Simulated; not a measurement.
# SnB2O6Cd, a composed functional: a self-consistent calculation at fixed positions

Program: an electronic-structure code (development build), plane waves with its own PAW datasets. The cell is a known structure type with other elements put in, at an estimated volume, with no exact symmetry. It was generated, and needn't be a real material.

## Input

Lengths are in Å, energies in eV and positions fractional. Keys for the starting density, mixing and convergence are left out.

```yaml
crystal:
  lattice:
    - [2.34378599, 4.07387957, -0.02564407]
    - [-2.30082563, 4.04907634, -0.02824719]
    - [-2.31239338, 1.30852422, 4.85148965]
  atoms:
    - { symbol: Sn, position: [0.499018, 0.997285, 0.498939] }
    - { symbol: B, position: [0.267499, 0.458267, 0.814279] }
    - { symbol: B, position: [0.727873, 0.540447, 0.190524] }
    - { symbol: O, position: [0.527001, 0.236105, 0.737614] }
    - { symbol: O, position: [0.230412, 0.781143, 0.736781] }
    - { symbol: O, position: [0.974853, 0.495982, 0.735079] }
    - { symbol: O, position: [0.478825, 0.76, 0.266123] }
    - { symbol: O, position: [0.759445, 0.212448, 0.264186] }
    - { symbol: O, position: [0.025258, 0.497144, 0.263732] }
    - { symbol: Cd, position: [0.00438, 0.00276, 0.002806] }
kpoints:
  mp_grid: { grid: [5, 5, 4], shift: [0.0, 0.0, 0.5] }
magnetization:
  spin_polarized: false
scf:
  occupations: { method: fermi_dirac, width: 0.0246 }
  lower_state_search: "off"
hamiltonian:
  pseudopotentials: { kind: paw }
  xc:
    exchange: { pbe: { weight: 1.0, kappa: 0.583, mu: 0.1333 } }
    correlation: { pbe: { weight: 1.0, beta: 0.0871 } }
basis:
  ecutwfc: 420
```

## Result

- Free energy: -17771.0700 eV per cell, -1777.1070 eV per atom (its zero depends on the PAW datasets)
- Energy extrapolated to zero smearing: -17771.0700 eV per cell
- Valence electrons: 76
- k-points at the start of the run: 50
- Spin: not polarised

Electrons near each atom are the smooth valence density's integral over a sphere (radii in Å: Sn 1.40, B 1.15, O 0.95, Cd 1.40). The spheres may overlap, only waves up to 11 Å⁻¹ are summed, and the values aren't ionic charges.

| Atom | Electrons |
|---|---|
| Sn 1 | 12.58 |
| B 2 | 6.00 |
| B 3 | 5.97 |
| O 4 | 5.93 |
| O 5 | 5.97 |
| O 6 | 5.95 |
| O 7 | 5.98 |
| O 8 | 5.95 |
| O 9 | 5.94 |
| Cd 10 | 19.32 |

Long-wave Fourier components of the smooth valence density, as its integral over the cell times exp(-iG·r), in electrons:

| h k l | d, Å | Re | Im |
|---|---|---|---|
| 0 0 1 | 4.861 | 4.63 | -0.36 |
| 1 1 0 | 3.926 | 6.34 | -0.61 |
| 1 0 0 | 3.897 | 6.47 | -0.28 |
| 0 1 1 | 3.862 | 6.41 | -0.90 |
| 1 0 -1 | 3.549 | 14.2 | -0.60 |
| 1 1 1 | 3.528 | 14.0 | -0.41 |
| 0 1 0 | 3.528 | 14.0 | -0.28 |
| 1 1 -1 | 2.731 | 27.8 | -0.22 |
| 1 0 1 | 2.702 | 27.3 | -0.22 |
| 0 1 2 | 2.688 | 27.2 | -0.24 |
| 0 0 2 | 2.431 | -5.82 | -0.11 |
| 1 0 -2 | 2.373 | 4.13 | 0.22 |
| 0 1 -1 | 2.368 | 4.24 | -0.08 |
| 1 1 2 | 2.354 | 4.23 | -1.27 |

This state isn't known to be the ground state.
